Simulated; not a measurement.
# O4Ti2, a composed functional: a self-consistent calculation at fixed positions

Program: an electronic-structure code (development build), plane waves with its own PAW datasets. The cell is strained, with displaced atoms. It was generated, and needn't be a real material.

## Input

Lengths are in Å, energies in eV and positions fractional. Keys for the starting density, mixing and convergence are left out.

```yaml
crystal:
  lattice:
    - [4.723212, -0.00874, 0.039278]
    - [-0.00874, 4.675379, -0.117303]
    - [0.02533, -0.075646, 3.101678]
  atoms:
    - { symbol: O, position: [0.308904, 0.297717, 0.999509] }
    - { symbol: O, position: [0.187359, 0.789749, 0.479234] }
    - { symbol: O, position: [0.677911, 0.657303, 0.058304] }
    - { symbol: O, position: [0.842561, 0.15747, 0.502432] }
    - { symbol: Ti, position: [0.024753, 0.018667, 0.062776], spin: 1.0 }
    - { symbol: Ti, position: [0.487162, 0.520786, 0.48343], spin: 1.0 }
kpoints:
  mp_grid: { grid: [2, 2, 4], shift: [0, 0, 0] }
magnetization:
  spin_polarized: true
scf:
  occupations: { method: fermi_dirac }
hamiltonian:
  pseudopotentials: { kind: paw }
  xc: { preset: r2scan0, exx: 0.101 }
basis:
  ecutwfc: 500
```

## Result

The hybrid ran on the mesh above. Its free energy and density were then corrected to a 4×4×6 mesh, by adding the change that an r2SCAN run showed between the two meshes.

- Free energy: -7289.8468 eV per cell, -1214.9745 eV per atom (its zero depends on the PAW datasets)
- Valence electrons: 48
- k-points at the start of the run: 12
- Spin: collinear, with every site's spin moment under 0.01 μB

Electrons near each atom are the smooth valence density's integral over a sphere (radii in Å: O 0.95, Ti 1.40). The spheres may overlap, only waves up to 11 Å⁻¹ are summed, and the values aren't ionic charges.

| Atom | Electrons |
|---|---|
| O 1 | 5.79 |
| O 2 | 5.80 |
| O 3 | 5.80 |
| O 4 | 5.82 |
| Ti 5 | 12.11 |
| Ti 6 | 11.85 |

Long-wave Fourier components of the smooth valence density, as its integral over the cell times exp(-iG·r), in electrons:

| h k l | d, Å | Re | Im |
|---|---|---|---|
| 1 0 0 | 4.723 | 0.67 | -2.88 |
| 0 1 0 | 4.671 | -0.25 | 0.18 |
| 1 -1 0 | 3.326 | 18.8 | 1.91 |
| 1 1 0 | 3.316 | 18.2 | -2.92 |
| 0 0 1 | 3.099 | -0.78 | -5.83 |
| 0 1 -1 | 2.643 | 3.82 | -1.76 |
| 1 0 1 | 2.610 | 5.39 | -1.74 |
| 1 0 -1 | 2.571 | 4.53 | 0.80 |
| 0 1 1 | 2.525 | 6.82 | -3.74 |
| 2 0 0 | 2.361 | 2.10 | -0.48 |
| 0 2 0 | 2.336 | 1.97 | -5.79 |
| 1 -1 1 | 2.322 | 10.7 | -7.01 |
| 1 1 -1 | 2.291 | -10.6 | 0.14 |
| 1 1 1 | 2.238 | -13.6 | -4.63 |

This state isn't known to be the ground state. A hybrid can settle in a wrong state on a partly filled d or f shell, so these values are doubtful.
